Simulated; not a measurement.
# Se4TiZr, a composed functional: a self-consistent calculation at fixed positions

Program: an electronic-structure code (development build), plane waves with its own PAW datasets. The cell matches entry 1523424 of the Crystallography Open Database, at 0.991 times its volume per atom.

## Input

Lengths are in Å, energies in eV and positions fractional. Keys for the starting density, mixing and convergence are left out.

```yaml
crystal:
  lattice:
    - [6.080797, 0.0, 0.0]
    - [0.0, 3.65745, 0.0]
    - [0.0, 0.0, 6.180482]
  atoms:
    - { symbol: Se, position: [0.25, 0.0, 0.33] }
    - { symbol: Se, position: [0.75, 0.0, 0.67] }
    - { symbol: Ti, position: [0.0, 0.0, 0.0], spin: 1.0 }
    - { symbol: Se, position: [0.25, 0.5, 0.83] }
    - { symbol: Se, position: [0.75, 0.5, 0.17] }
    - { symbol: Zr, position: [0.0, 0.5, 0.5] }
kpoints:
  mp_grid: { grid: [2, 3, 2], shift: [0, 0, 0] }
magnetization:
  spin_polarized: true
scf:
  occupations: { method: gaussian, width: 0.0273 }
hamiltonian:
  pseudopotentials: { kind: paw }
  xc:
    exchange: pbe
    correlation: pbe
    exx: { coeff: 0.321, omega: 0.153 }
basis:
  ecutwfc: 420
```

## Result

The hybrid ran on the mesh above. Its free energy and density were then corrected to a 3×5×3 mesh, by adding the change that a PBE run showed between the two meshes.

- Free energy: -28577.6359 eV per cell, -4762.9393 eV per atom (its zero depends on the PAW datasets)
- Valence electrons: 88
- k-points at the start of the run: 8
- Spin: collinear, with every site's spin moment under 0.01 μB

Electrons near each atom are the smooth valence density's integral over a sphere (radii in Å: Se 1.40, Ti 1.40, Zr 1.40). The spheres may overlap, only waves up to 11 Å⁻¹ are summed, and the values aren't ionic charges.

| Atom | Electrons |
|---|---|
| Se 1 | 15.22 |
| Se 2 | 15.22 |
| Ti 3 | 10.77 |
| Se 4 | 15.16 |
| Se 5 | 15.16 |
| Zr 6 | 10.15 |

Long-wave Fourier components of the smooth valence density, as its integral over the cell times exp(-iG·r), in electrons:

| h k l | d, Å | Re | Im |
|---|---|---|---|
| 0 0 1 | 6.181 | 0.51 | 0.00 |
| 1 0 0 | 6.081 | 19.9 | 0.00 |
| 1 0 1 | 4.335 | 0.79 | 0.00 |
| 1 0 -1 | 4.335 | 0.88 | 0.00 |
| 0 1 0 | 3.657 | 1.05 | 0.00 |
| 0 1 1 | 3.148 | -8.17 | 0.00 |
| 0 1 -1 | 3.148 | -8.17 | 0.00 |
| 1 1 0 | 3.134 | 1.25 | 0.00 |
| 1 -1 0 | 3.134 | 1.25 | 0.00 |
| 0 0 2 | 3.090 | -10.5 | 0.00 |
| 2 0 0 | 3.040 | -30.9 | 0.00 |
| 1 1 1 | 2.795 | -24.5 | 0.00 |
| 1 1 -1 | 2.795 | 48.4 | 0.00 |
| 1 -1 1 | 2.795 | -24.5 | 0.00 |

This state isn't known to be the ground state.
